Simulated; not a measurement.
# Ga4Ca4N4, a composed functional: a self-consistent calculation at fixed positions

Program: an electronic-structure code (development build), plane waves with its own PAW datasets. The cell is strained, with displaced atoms. It was generated, and needn't be a real material.

## Input

Lengths are in Å, energies in eV and positions fractional. Keys for the starting density, mixing and convergence are left out.

```yaml
crystal:
  lattice:
    - [7.157915, 0.027214, 0.058799]
    - [0.013607, 3.566056, -0.015183]
    - [3.641199, -0.018536, 7.635328]
  atoms:
    - { symbol: Ga, position: [0.457008, 0.511188, 0.070158] }
    - { symbol: Ga, position: [0.962984, 0.532415, 0.083647] }
    - { symbol: Ga, position: [0.284413, 0.948832, 0.921765] }
    - { symbol: Ga, position: [0.773285, 0.010302, 0.925219] }
    - { symbol: Ca, position: [0.190781, 0.508738, 0.6526] }
    - { symbol: Ca, position: [0.67963, 0.468427, 0.640554] }
    - { symbol: Ca, position: [0.085879, 0.97286, 0.351844] }
    - { symbol: Ca, position: [0.563206, 0.99386, 0.357143] }
    - { symbol: "N", position: [0.356111, 0.516383, 0.313515] }
    - { symbol: "N", position: [0.841596, 0.476287, 0.331313] }
    - { symbol: "N", position: [0.422657, 0.021331, 0.657985] }
    - { symbol: "N", position: [0.897563, 0.996264, 0.672709] }
kpoints:
  mp_grid: { grid: [3, 5, 3], shift: [0.0, 0.5, 0.0] }
magnetization:
  spin_polarized: false
scf:
  occupations: { method: fermi_dirac }
  lower_state_search: "off"
hamiltonian:
  pseudopotentials: { kind: paw }
  xc: { exchange: { pbe: 0.49, rpbe: 0.51 }, correlation: lda }
basis:
  ecutwfc: 420
```

## Result

- Free energy: -24215.8555 eV per cell, -2017.9880 eV per atom (its zero depends on the PAW datasets)
- Energy extrapolated to zero smearing: -24215.8188 eV per cell
- Valence electrons: 112
- k-points at the start of the run: 23
- Spin: not polarised

Electrons near each atom are the smooth valence density's integral over a sphere (radii in Å: Ga 1.40, Ca 1.40, N 1.02). The spheres may overlap, only waves up to 11 Å⁻¹ are summed, and the values aren't ionic charges.

| Atom | Electrons |
|---|---|
| Ga 1 | 12.37 |
| Ga 2 | 12.26 |
| Ga 3 | 12.16 |
| Ga 4 | 12.21 |
| Ca 5 | 8.58 |
| Ca 6 | 8.69 |
| Ca 7 | 8.59 |
| Ca 8 | 8.68 |
| N 9 | 4.89 |
| N 10 | 4.84 |
| N 11 | 4.84 |
| N 12 | 4.83 |

Long-wave Fourier components of the smooth valence density, as its integral over the cell times exp(-iG·r), in electrons:

| h k l | d, Å | Re | Im |
|---|---|---|---|
| 0 0 1 | 7.605 | 12.1 | -0.32 |
| 1 0 1 | 6.517 | -0.43 | -1.69 |
| 1 0 0 | 6.435 | -2.57 | -0.65 |
| 1 0 2 | 4.170 | -1.41 | 0.17 |
| 1 0 -1 | 4.105 | 1.08 | 0.27 |
| 0 0 2 | 3.803 | 7.20 | -0.65 |
| 2 0 1 | 3.579 | 0.07 | -4.79 |
| 0 1 0 | 3.566 | -0.22 | 5.00 |
| 2 0 2 | 3.259 | 2.80 | -11.9 |
| 0 1 -1 | 3.239 | -2.82 | -6.76 |
| 0 1 1 | 3.218 | 1.13 | 15.8 |
| 2 0 0 | 3.218 | -1.48 | 11.2 |
| 1 1 0 | 3.133 | 4.90 | 2.55 |
| 1 1 1 | 3.133 | 0.56 | 3.28 |

This state isn't known to be the ground state.
